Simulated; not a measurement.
# CuC2N2S2, a composed functional: a self-consistent calculation at fixed positions

Program: an electronic-structure code (development build), plane waves with its own PAW datasets. The cell is strained, with displaced atoms. It was generated, and needn't be a real material.

## Input

Lengths are in Å, energies in eV and positions fractional. Keys for the starting density, mixing and convergence are left out.

```yaml
crystal:
  lattice:
    - [3.89226, 0.006027, 0.01038]
    - [1.658454, 5.139577, -0.016366]
    - [0.53555, 1.071399, 5.971262]
  atoms:
    - { symbol: Cu, position: [0.999081, 0.984683, 0.9975] }
    - { symbol: C, position: [0.234619, 0.487523, 0.803135] }
    - { symbol: C, position: [0.777613, 0.479814, 0.228727] }
    - { symbol: "N", position: [0.84191, 0.293468, 0.156118] }
    - { symbol: "N", position: [0.111997, 0.742101, 0.85444] }
    - { symbol: S, position: [0.341177, 0.214602, 0.715994] }
    - { symbol: S, position: [0.657745, 0.766121, 0.322633] }
kpoints:
  mp_grid: { grid: [5, 4, 3], shift: [0.0, 0.0, 0.0] }
magnetization:
  spin_polarized: false
scf:
  occupations: { method: fermi_dirac }
  lower_state_search: "off"
hamiltonian:
  pseudopotentials: { kind: paw }
  xc: { exchange: { rpw86: 0.85, slater: 0.15 }, correlation: lyp }
basis:
  ecutwfc: 420
```

## Result

- Free energy: -9722.7355 eV per cell, -1388.9622 eV per atom (its zero depends on the PAW datasets)
- Energy extrapolated to zero smearing: -9722.6762 eV per cell
- Valence electrons: 49
- k-points at the start of the run: 31
- Spin: not polarised

Electrons near each atom are the smooth valence density's integral over a sphere (radii in Å: Cu 1.40, C 1.06, N 1.02, S 1.32). The spheres may overlap, only waves up to 11 Å⁻¹ are summed, and the values aren't ionic charges.

| Atom | Electrons |
|---|---|
| Cu 1 | 19.27 |
| C 2 | 4.22 |
| C 3 | 4.98 |
| N 4 | 5.46 |
| N 5 | 5.15 |
| S 6 | 5.69 |
| S 7 | 5.54 |

Long-wave Fourier components of the smooth valence density, as the integral over the cell of the density times exp(-iG·r), in electrons:

| h k l | d, Å | Re | Im |
|---|---|---|---|
| 0 0 1 | 5.974 | 21.2 | 0.30 |
| 0 1 0 | 5.060 | 10.6 | 1.32 |
| 0 1 1 | 4.239 | 14.3 | 2.42 |
| 1 0 0 | 3.700 | 17.8 | 0.84 |
| 0 1 -1 | 3.569 | 13.4 | -0.60 |
| 1 1 0 | 3.530 | 13.7 | 1.28 |
| 1 1 1 | 3.265 | 7.73 | 1.91 |
| 1 0 1 | 3.195 | 31.7 | -0.17 |
| 1 0 -1 | 3.099 | 5.52 | -1.08 |
| 0 0 2 | 2.987 | 4.52 | 2.29 |
| 1 1 -1 | 2.854 | 27.5 | 2.86 |
| 0 1 2 | 2.792 | 8.67 | 3.14 |
| 1 -1 0 | 2.636 | 11.1 | -2.64 |
| 0 2 0 | 2.530 | 7.56 | 4.20 |

This state isn't known to be the ground state.
